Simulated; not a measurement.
# S8Cs2Pb4Cu2, a composed functional: a self-consistent calculation at fixed positions

Program: an electronic-structure code (development build), plane waves with its own PAW datasets. The cell is a crystal's, with a point defect. It was generated, and needn't be a real material.

## Input

Lengths are in Å, energies in eV and positions fractional. Keys for the starting density, mixing and convergence are left out.

```yaml
crystal:
  lattice:
    - [4.047401, 0.023526, 0.002964]
    - [1.982657, -7.126943, 0.036497]
    - [-0.010603, 0.071784, -14.322928]
  atoms:
    - { symbol: S, position: [0.271108, 0.479582, 0.641245] }
    - { symbol: S, position: [0.742751, 0.520193, 0.140666] }
    - { symbol: Cs, position: [0.110879, 0.782985, 0.003907] }
    - { symbol: Cs, position: [0.882121, 0.211211, 0.507333] }
    - { symbol: S, position: [0.007223, 0.974018, 0.76336] }
    - { symbol: S, position: [0.00683, 0.006918, 0.263964] }
    - { symbol: S, position: [0.258522, 0.478036, 0.356272] }
    - { symbol: S, position: [0.759817, 0.514716, 0.855034] }
    - { symbol: S, position: [0.349115, 0.243445, 0.813566] }
    - { symbol: Pb, position: [0.603706, 0.75568, 0.310627] }
    - { symbol: Pb, position: [0.661204, 0.699944, 0.706422] }
    - { symbol: Pb, position: [0.349434, 0.290942, 0.20252] }
    - { symbol: Pb, position: [0.391097, 0.179557, 0.991037] }
    - { symbol: S, position: [0.583903, 0.842063, 0.486785] }
    - { symbol: Cu, position: [0.142953, 0.678094, 0.512046] }
    - { symbol: Cu, position: [0.823205, 0.324131, 0.012156] }
kpoints:
  mp_grid: { grid: [5, 3, 2], shift: [0.0, 0.0, 0.0] }
magnetization:
  spin_polarized: false
scf:
  occupations: { method: fermi_dirac }
  lower_state_search: "off"
hamiltonian:
  pseudopotentials: { kind: paw }
  xc: { exchange: r2scan, correlation: pbesol }
basis:
  ecutwfc: 500
```

## Result

- Free energy: -79678.0323 eV per cell, -4979.8770 eV per atom (its zero depends on the PAW datasets)
- Energy extrapolated to zero smearing: -79677.8894 eV per cell
- Valence electrons: 160
- k-points at the start of the run: 16
- Spin: not polarised

Electrons near each atom are the smooth valence density's integral over a sphere (radii in Å: S 1.32, Cs 1.40, Pb 1.40, Cu 1.40). The spheres may overlap, only waves up to 11 Å⁻¹ are summed, and the values aren't ionic charges.

| Atom | Electrons |
|---|---|
| S 1 | 5.31 |
| S 2 | 5.38 |
| Cs 3 | 6.72 |
| Cs 4 | 6.71 |
| S 5 | 5.03 |
| S 6 | 5.25 |
| S 7 | 5.33 |
| S 8 | 5.23 |
| S 9 | 4.95 |
| Pb 10 | 11.87 |
| Pb 11 | 11.91 |
| Pb 12 | 11.95 |
| Pb 13 | 12.28 |
| S 14 | 5.39 |
| Cu 15 | 18.46 |
| Cu 16 | 18.96 |

Long-wave Fourier components of the smooth valence density, as its integral over the cell times exp(-iG·r), in electrons:

| h k l | d, Å | Re | Im |
|---|---|---|---|
| 0 0 1 | 14.322 | 5.14 | -6.64 |
| 0 0 2 | 7.161 | 19.2 | -3.61 |
| 0 1 0 | 7.138 | -21.2 | 0.61 |
| 0 1 -1 | 6.414 | 9.99 | -43.6 |
| 0 1 1 | 6.363 | -6.31 | -45.3 |
| 0 1 -2 | 5.081 | -1.04 | -19.5 |
| 0 1 2 | 5.031 | -10.0 | -2.86 |
| 0 0 3 | 4.774 | 11.2 | 3.09 |
| 0 1 -3 | 3.987 | -2.37 | -8.18 |
| 0 1 3 | 3.950 | 5.47 | -6.06 |
| 1 0 0 | 3.906 | 0.62 | 0.76 |
| 1 1 0 | 3.882 | -2.19 | -0.66 |
| 1 0 1 | 3.769 | -9.00 | 20.4 |
| 1 0 -1 | 3.767 | 0.04 | 9.53 |

This state isn't known to be the ground state.
